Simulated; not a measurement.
# BiCl2, HSE06: a self-consistent calculation at fixed positions

Program: an electronic-structure code (development build), plane waves with its own PAW datasets. The cell is a known structure type with other elements put in, at an estimated volume. It was generated, and needn't be a real material.

## Input

Lengths are in Å, energies in eV and positions fractional. Keys for the starting density, mixing and convergence are left out.

```yaml
crystal:
  lattice:
    - [1.251924, -3.849604, 0.0]
    - [0.0, 2.128368, -3.443375]
    - [6.544622, 0.0, 0.0]
  atoms:
    - { symbol: Bi, position: [0.0, 0.0, 0.0] }
    - { symbol: Cl, position: [0.5, 0.75, 0.75] }
    - { symbol: Cl, position: [0.5, 0.25, 0.25] }
kpoints:
  mp_grid: { grid: [3, 3, 2], shift: [0, 0, 0] }
magnetization:
  spin_polarized: false
scf:
  occupations: { method: gaussian, width: 0.1077 }
hamiltonian:
  pseudopotentials: { kind: paw }
  xc: hse06
basis:
  ecutwfc: 420
```

## Result

The hybrid ran on the mesh above. Its free energy and density were then corrected to a 6×5×3 mesh, by adding the change that a PBE run showed between the two meshes.

- Free energy: -14561.5140 eV per cell, -4853.8380 eV per atom (its zero depends on the PAW datasets)
- Valence electrons: 29
- k-points at the start of the run: 8
- Spin: not polarised

Electrons near each atom are the smooth valence density's integral over a sphere (radii in Å: Bi 1.40, Cl 1.28). The spheres may overlap, only waves up to 11 Å⁻¹ are summed, and the values aren't ionic charges.

| Atom | Electrons |
|---|---|
| Bi 1 | 12.61 |
| Cl 2 | 6.20 |
| Cl 3 | 6.20 |

Long-wave Fourier components of the smooth valence density, as its integral over the cell times exp(-iG·r), in electrons:

| h k l | d, Å | Re | Im |
|---|---|---|---|
| 0 0 1 | 6.113 | 12.3 | 0.00 |
| 1 0 1 | 3.443 | 8.92 | 0.00 |
| 0 1 0 | 3.443 | 8.92 | 0.00 |
| 1 -1 0 | 3.443 | 8.92 | 0.00 |
| 0 1 1 | 3.275 | 0.73 | 0.00 |
| 1 -1 1 | 3.275 | 0.73 | 0.00 |
| 1 0 0 | 3.275 | 0.74 | 0.00 |
| 0 0 2 | 3.057 | 0.78 | 0.00 |
| 1 0 2 | 2.785 | 13.5 | 0.00 |
| 0 1 -1 | 2.785 | 13.5 | 0.00 |
| 1 -1 -1 | 2.785 | 13.5 | 0.00 |
| 0 1 2 | 2.534 | 6.29 | 0.00 |
| 1 -1 2 | 2.534 | 6.29 | 0.00 |
| 1 0 -1 | 2.534 | 6.30 | 0.00 |

This state isn't known to be the ground state.
